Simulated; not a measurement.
# Sc2Al2O2C2, PBEsol: a self-consistent calculation at fixed positions

Program: an electronic-structure code (development build), plane waves with its own PAW datasets. The cell is strained, with displaced atoms. It was generated, and needn't be a real material.

## Input

Lengths are in Å, energies in eV and positions fractional. Keys for the starting density, mixing and convergence are left out.

```yaml
crystal:
  lattice:
    - [1.593236, 2.764915, 0.001463]
    - [-1.583787, 2.75946, -0.008052]
    - [0.026153, -1.853173, 9.762476]
  atoms:
    - { symbol: Sc, position: [0.977152, 0.986005, 0.001598] }
    - { symbol: Sc, position: [0.488719, 0.500462, 0.498598] }
    - { symbol: Al, position: [0.727293, 0.75202, 0.221921] }
    - { symbol: Al, position: [0.263101, 0.27381, 0.783599] }
    - { symbol: O, position: [0.184232, 0.21389, 0.595456] }
    - { symbol: O, position: [0.800543, 0.786972, 0.40593] }
    - { symbol: C, position: [0.610685, 0.621635, 0.850403] }
    - { symbol: C, position: [0.386448, 0.371752, 0.138864] }
kpoints:
  mp_grid: { grid: [7, 7, 2], shift: [0.0, 0.5, 0.5] }
magnetization:
  spin_polarized: false
scf:
  occupations: { method: fermi_dirac }
  lower_state_search: "off"
hamiltonian:
  pseudopotentials: { kind: paw }
  xc: pbesol
basis:
  ecutwfc: 420
```

## Result

- Free energy: -6895.2913 eV per cell, -861.9114 eV per atom (its zero depends on the PAW datasets)
- Energy extrapolated to zero smearing: -6895.2897 eV per cell
- Valence electrons: 48
- k-points at the start of the run: 49
- Spin: not polarised

Electrons near each atom are the smooth valence density's integral over a sphere (radii in Å: Sc 1.40, Al 1.40, O 0.95, C 1.06). The spheres may overlap, only waves up to 11 Å⁻¹ are summed, and the values aren't ionic charges.

| Atom | Electrons |
|---|---|
| Sc 1 | 10.11 |
| Sc 2 | 10.38 |
| Al 3 | 3.34 |
| Al 4 | 3.45 |
| O 5 | 5.83 |
| O 6 | 5.86 |
| C 7 | 4.05 |
| C 8 | 4.02 |

Long-wave Fourier components of the smooth valence density, as its integral over the cell times exp(-iG·r), in electrons:

| h k l | d, Å | Re | Im |
|---|---|---|---|
| 0 0 1 | 9.760 | -3.83 | 0.02 |
| 0 0 2 | 4.880 | 16.6 | -0.08 |
| 0 0 3 | 3.253 | -3.85 | -0.86 |
| 1 1 -1 | 2.751 | -0.34 | 1.23 |
| 1 0 0 | 2.747 | -0.55 | 0.56 |
| 0 1 0 | 2.736 | -1.34 | 0.47 |
| 1 1 0 | 2.713 | 4.21 | 1.45 |
| 1 0 -1 | 2.708 | 4.15 | 0.87 |
| 0 1 -1 | 2.706 | 5.30 | 0.54 |
| 1 1 -2 | 2.586 | 8.91 | 1.91 |
| 1 0 1 | 2.584 | 9.17 | 1.09 |
| 0 1 1 | 2.569 | 10.2 | 0.17 |
| 1 1 1 | 2.496 | 11.0 | 1.31 |
| 0 1 -2 | 2.495 | 11.1 | 0.60 |

This state isn't known to be the ground state.
